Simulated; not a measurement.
# Mg2C2P6, PBEsol: a self-consistent calculation at fixed positions

Program: an electronic-structure code (development build), plane waves with its own PAW datasets. The cell is a known structure type with other elements put in, at an estimated volume. It was generated, and needn't be a real material.

## Input

Lengths are in Å, energies in eV and positions fractional. Keys for the starting density, mixing and convergence are left out.

```yaml
crystal:
  lattice:
    - [2.75974, 4.780008, 0.0]
    - [-2.75974, 4.780008, 0.0]
    - [0.0, -3.186668, 5.963252]
  atoms:
    - { symbol: Mg, position: [0.0, 0.0, 0.0] }
    - { symbol: Mg, position: [0.5, 0.5, 0.5] }
    - { symbol: C, position: [0.25, 0.25, 0.75] }
    - { symbol: C, position: [0.75, 0.75, 0.25] }
    - { symbol: P, position: [0.529, 0.971, 0.75] }
    - { symbol: P, position: [0.25, 0.529, 0.75] }
    - { symbol: P, position: [0.971, 0.25, 0.75] }
    - { symbol: P, position: [0.471, 0.029, 0.25] }
    - { symbol: P, position: [0.75, 0.471, 0.25] }
    - { symbol: P, position: [0.029, 0.75, 0.25] }
kpoints:
  mp_grid: { grid: [4, 4, 3], shift: [0.0, 0.0, 0.5] }
magnetization:
  spin_polarized: false
scf:
  occupations: { method: fermi_dirac }
  lower_state_search: "off"
hamiltonian:
  pseudopotentials: { kind: paw }
  xc: pbesol
basis:
  ecutwfc: 420
```

## Result

- Free energy: -8747.5546 eV per cell, -874.7555 eV per atom (its zero depends on the PAW datasets)
- Energy extrapolated to zero smearing: -8747.4702 eV per cell
- Valence electrons: 58
- k-points at the start of the run: 17
- Spin: not polarised

Electrons near each atom are the smooth valence density's integral over a sphere (radii in Å: Mg 1.40, C 1.06, P 1.39). The spheres may overlap, only waves up to 11 Å⁻¹ are summed, and the values aren't ionic charges.

| Atom | Electrons |
|---|---|
| Mg 1 | 9.42 |
| Mg 2 | 9.42 |
| C 3 | 5.08 |
| C 4 | 5.08 |
| P 5 | 5.26 |
| P 6 | 5.26 |
| P 7 | 5.26 |
| P 8 | 5.26 |
| P 9 | 5.26 |
| P 10 | 5.26 |

Long-wave Fourier components of the smooth valence density, as its integral over the cell times exp(-iG·r), in electrons:

| h k l | d, Å | Re | Im |
|---|---|---|---|
| 0 1 -1 | 4.216 | 6.39 | 0.00 |
| 1 0 -1 | 4.216 | 6.39 | 0.00 |
| 1 1 0 | 4.216 | 6.39 | 0.00 |
| 1 1 -2 | 3.266 | 22.6 | 0.00 |
| 0 1 1 | 3.266 | 22.6 | 0.00 |
| 1 0 1 | 3.266 | 22.6 | 0.00 |
| 0 0 2 | 2.982 | -0.95 | 0.00 |
| 1 2 -1 | 2.760 | 14.6 | 0.00 |
| 1 -1 0 | 2.760 | 14.6 | 0.00 |
| 2 1 -1 | 2.760 | 14.6 | 0.00 |
| 1 2 -2 | 2.505 | 5.08 | 0.00 |
| 2 1 -2 | 2.505 | -5.08 | 0.00 |
| 1 2 0 | 2.505 | -5.07 | 0.00 |
| 1 -1 1 | 2.505 | -5.08 | 0.00 |

This state isn't known to be the ground state.
